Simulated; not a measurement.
# O6Na4K2B2, PBE: a self-consistent calculation at fixed positions

Program: an electronic-structure code (development build), plane waves with its own PAW datasets. The cell is strained, with displaced atoms. It was generated, and needn't be a real material.

## Input

Lengths are in Å, energies in eV and positions fractional. Keys for the starting density, mixing and convergence are left out.

```yaml
crystal:
  lattice:
    - [6.110168, -0.041306, 0.058576]
    - [-0.038317, 5.640752, -0.061502]
    - [0.054008, -0.061129, 5.560051]
  atoms:
    - { symbol: O, position: [0.245922, 0.759138, 0.052194] }
    - { symbol: O, position: [0.748813, 0.252967, 0.954365] }
    - { symbol: Na, position: [0.472434, 0.748177, 0.372176] }
    - { symbol: Na, position: [0.021227, 0.762288, 0.373122] }
    - { symbol: Na, position: [0.972743, 0.248588, 0.632317] }
    - { symbol: Na, position: [0.527469, 0.244979, 0.63663] }
    - { symbol: O, position: [0.23164, 0.965519, 0.647003] }
    - { symbol: O, position: [0.245283, 0.53373, 0.654417] }
    - { symbol: O, position: [0.752099, 0.041935, 0.341209] }
    - { symbol: O, position: [0.760167, 0.466888, 0.346] }
    - { symbol: K, position: [0.756768, 0.752954, 0.928177] }
    - { symbol: K, position: [0.247676, 0.244718, 0.084535] }
    - { symbol: B, position: [0.252556, 0.744131, 0.789102] }
    - { symbol: B, position: [0.753108, 0.248626, 0.20479] }
kpoints:
  mp_grid: { grid: [3, 3, 3], shift: [0.5, 0.5, 0.5] }
magnetization:
  spin_polarized: false
scf:
  occupations: { method: fermi_dirac }
  lower_state_search: "off"
hamiltonian:
  pseudopotentials: { kind: paw }
  xc: pbe
basis:
  ecutwfc: 420
```

## Result

- Free energy: -12749.9255 eV per cell, -910.7090 eV per atom (its zero depends on the PAW datasets)
- Energy extrapolated to zero smearing: -12749.9255 eV per cell
- Valence electrons: 96
- k-points at the start of the run: 14
- Spin: not polarised

Electrons near each atom are the smooth valence density's integral over a sphere (radii in Å: O 0.95, Na 1.40, K 1.40, B 1.15). The spheres may overlap, only waves up to 11 Å⁻¹ are summed, and the values aren't ionic charges.

| Atom | Electrons |
|---|---|
| O 1 | 5.76 |
| O 2 | 5.83 |
| Na 3 | 8.47 |
| Na 4 | 8.55 |
| Na 5 | 8.53 |
| Na 6 | 8.46 |
| O 7 | 5.75 |
| O 8 | 5.82 |
| O 9 | 5.83 |
| O 10 | 5.79 |
| K 11 | 7.86 |
| K 12 | 7.85 |
| B 13 | 4.57 |
| B 14 | 4.95 |

Long-wave Fourier components of the smooth valence density, as its integral over the cell times exp(-iG·r), in electrons:

| h k l | d, Å | Re | Im |
|---|---|---|---|
| 1 0 0 | 6.109 | 1.91 | 0.33 |
| 0 1 0 | 5.639 | 1.31 | -0.26 |
| 0 0 1 | 5.558 | -9.87 | -0.49 |
| 1 -1 0 | 4.171 | -10.4 | -0.89 |
| 1 0 1 | 4.151 | 7.72 | 0.67 |
| 1 1 0 | 4.117 | 11.8 | -0.09 |
| 1 0 -1 | 4.073 | -8.65 | 0.43 |
| 0 1 -1 | 4.002 | -12.1 | 0.22 |
| 0 1 1 | 3.916 | 12.0 | -0.84 |
| 1 -1 1 | 3.384 | 4.92 | -0.68 |
| 1 1 -1 | 3.313 | -4.82 | 0.03 |
| 1 1 1 | 3.303 | -6.54 | 0.49 |
| 1 -1 -1 | 3.291 | 4.81 | -0.13 |
| 2 0 0 | 3.054 | -15.0 | -0.06 |

This state isn't known to be the ground state.
